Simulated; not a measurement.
# Be16O16, PBE +U: a self-consistent calculation at fixed positions

Program: an electronic-structure code (development build), plane waves with its own PAW datasets. The cell is a crystal's, with a point defect. It was generated, and needn't be a real material.

## Input

Lengths are in Å, energies in eV and positions fractional. Keys for the starting density, mixing and convergence are left out.

```yaml
crystal:
  lattice:
    - [5.39264617, 0.0, 0.0]
    - [-2.69632309, 4.67016858, 0.0]
    - [0.0, 0.0, 8.70912357]
  atoms:
    - { symbol: Be, position: [0.166666667, 0.833333333, 0.0] }
    - { symbol: Be, position: [0.166666667, 0.833333333, 0.5] }
    - { symbol: Be, position: [0.19146858, 0.34573429, 0.004501547] }
    - { symbol: Be, position: [0.166666667, 0.333333333, 0.5] }
    - { symbol: Be, position: [0.65426571, 0.80853142, 0.004501547] }
    - { symbol: Be, position: [0.666666667, 0.833333333, 0.5] }
    - { symbol: Be, position: [0.65426571, 0.34573429, 0.004501547] }
    - { symbol: Be, position: [0.666666667, 0.333333333, 0.5] }
    - { symbol: Be, position: [0.333333333, 0.666666667, 0.25] }
    - { symbol: Be, position: [0.333333333, 0.666666667, 0.75] }
    - { symbol: Be, position: [0.333333333, 0.166666667, 0.25] }
    - { symbol: Be, position: [0.333333333, 0.166666667, 0.75] }
    - { symbol: Be, position: [0.833333333, 0.666666667, 0.25] }
    - { symbol: Be, position: [0.833333333, 0.666666667, 0.75] }
    - { symbol: Be, position: [0.833333333, 0.166666667, 0.25] }
    - { symbol: Be, position: [0.833333333, 0.166666667, 0.735959091] }
    - { symbol: O, position: [0.166666667, 0.833333333, 0.1895] }
    - { symbol: O, position: [0.166666667, 0.833333333, 0.6895] }
    - { symbol: O, position: [0.166666667, 0.333333333, 0.1895] }
    - { symbol: O, position: [0.166666667, 0.333333333, 0.6895] }
    - { symbol: O, position: [0.666666667, 0.833333333, 0.1895] }
    - { symbol: O, position: [0.666666667, 0.833333333, 0.6895] }
    - { symbol: O, position: [0.666666667, 0.333333333, 0.1895] }
    - { symbol: O, position: [0.666666667, 0.333333333, 0.6895] }
    - { symbol: O, position: [0.333333333, 0.666666667, 0.4395] }
    - { symbol: O, position: [0.333333333, 0.666666667, 0.9395] }
    - { symbol: O, position: [0.333333333, 0.166666667, 0.4395] }
    - { symbol: O, position: [0.333333333, 0.166666667, 0.9395] }
    - { symbol: O, position: [0.833333333, 0.666666667, 0.4395] }
    - { symbol: O, position: [0.833333333, 0.666666667, 0.9395] }
    - { symbol: O, position: [0.833333333, 0.166666667, 0.4395] }
    - { symbol: O, position: [0.833333333, 0.166666667, 0.9395], spin: 1.0 }
kpoints:
  mp_grid: { grid: [4, 4, 2], shift: [0.0, 0.0, 0.0] }
magnetization:
  spin_polarized: true
scf:
  occupations: { method: gaussian, width: 0.0129 }
hamiltonian:
  pseudopotentials: { kind: paw }
  xc: pbe
  hubbard:
    projectors: all-electron-ortho-atomic
    sites: [{ species: O, l: p, u_eff: 5.5 }]
basis:
  ecutwfc: 420
total_charge: 1
```

## Result

- Free energy: -10597.3926 eV per cell, -331.1685 eV per atom (its zero depends on the PAW datasets)
- Energy extrapolated to zero smearing: -10597.3926 eV per cell
- Valence electrons: 127
- k-points at the start of the run: 8
- Spin: collinear
- Total spin moment of the cell: about 1.0 μB

Electrons near each atom are the smooth valence density's integral over a sphere (radii in Å: Be 1.31, O 0.95). The spheres may overlap, only waves up to 11 Å⁻¹ are summed, and the values aren't ionic charges. The spin moments are the program's own, from other spheres that don't overlap.

| Atom | Electrons | Spin moment, μB |
|---|---|---|
| Be 1 | 4.41 | 0.00 |
| Be 2 | 4.42 | 0.00 |
| Be 3 | 4.47 | 0.00 |
| Be 4 | 4.42 | 0.00 |
| Be 5 | 4.47 | 0.00 |
| Be 6 | 4.42 | 0.00 |
| Be 7 | 4.47 | 0.00 |
| Be 8 | 4.42 | 0.00 |
| Be 9 | 4.42 | 0.00 |
| Be 10 | 4.41 | 0.00 |
| Be 11 | 4.42 | 0.00 |
| Be 12 | 4.41 | 0.00 |
| Be 13 | 4.42 | 0.00 |
| Be 14 | 4.41 | 0.00 |
| Be 15 | 4.40 | 0.00 |
| Be 16 | 4.35 | 0.01 |
| O 17 | 5.99 | 0.00 |
| O 18 | 5.99 | 0.00 |
| O 19 | 5.99 | 0.02 |
| O 20 | 5.99 | 0.03 |
| O 21 | 5.99 | 0.02 |
| O 22 | 5.99 | 0.03 |
| O 23 | 5.99 | 0.02 |
| O 24 | 5.99 | 0.03 |
| O 25 | 5.99 | 0.01 |
| O 26 | 6.01 | 0.00 |
| O 27 | 5.99 | 0.01 |
| O 28 | 6.01 | 0.00 |
| O 29 | 5.99 | 0.01 |
| O 30 | 6.01 | 0.00 |
| O 31 | 5.99 | 0.00 |
| O 32 | 5.62 | 0.62 |

Long-wave Fourier components of the smooth valence density, as its integral over the cell times exp(-iG·r), in electrons:

| h k l | d, Å | Re | Im |
|---|---|---|---|
| 0 0 1 | 8.709 | -0.35 | -0.23 |
| 0 1 0 | 4.670 | -0.39 | 0.44 |
| 1 0 0 | 4.670 | -0.39 | -0.44 |
| 1 -1 0 | 4.670 | 0.39 | -0.44 |
| 0 0 2 | 4.355 | -0.08 | -0.43 |
| 0 1 1 | 4.116 | -0.51 | 0.37 |
| 0 1 -1 | 4.116 | -0.29 | 0.45 |
| 1 0 1 | 4.116 | -0.29 | -0.45 |
| 1 0 -1 | 4.116 | -0.51 | -0.37 |
| 1 -1 1 | 4.116 | 0.51 | -0.37 |
| 1 -1 -1 | 4.116 | 0.29 | -0.45 |
| 0 1 2 | 3.185 | -0.47 | 0.05 |
| 0 1 -2 | 3.185 | -0.02 | 0.33 |
| 1 0 2 | 3.185 | -0.02 | -0.33 |

This state isn't known to be the ground state.
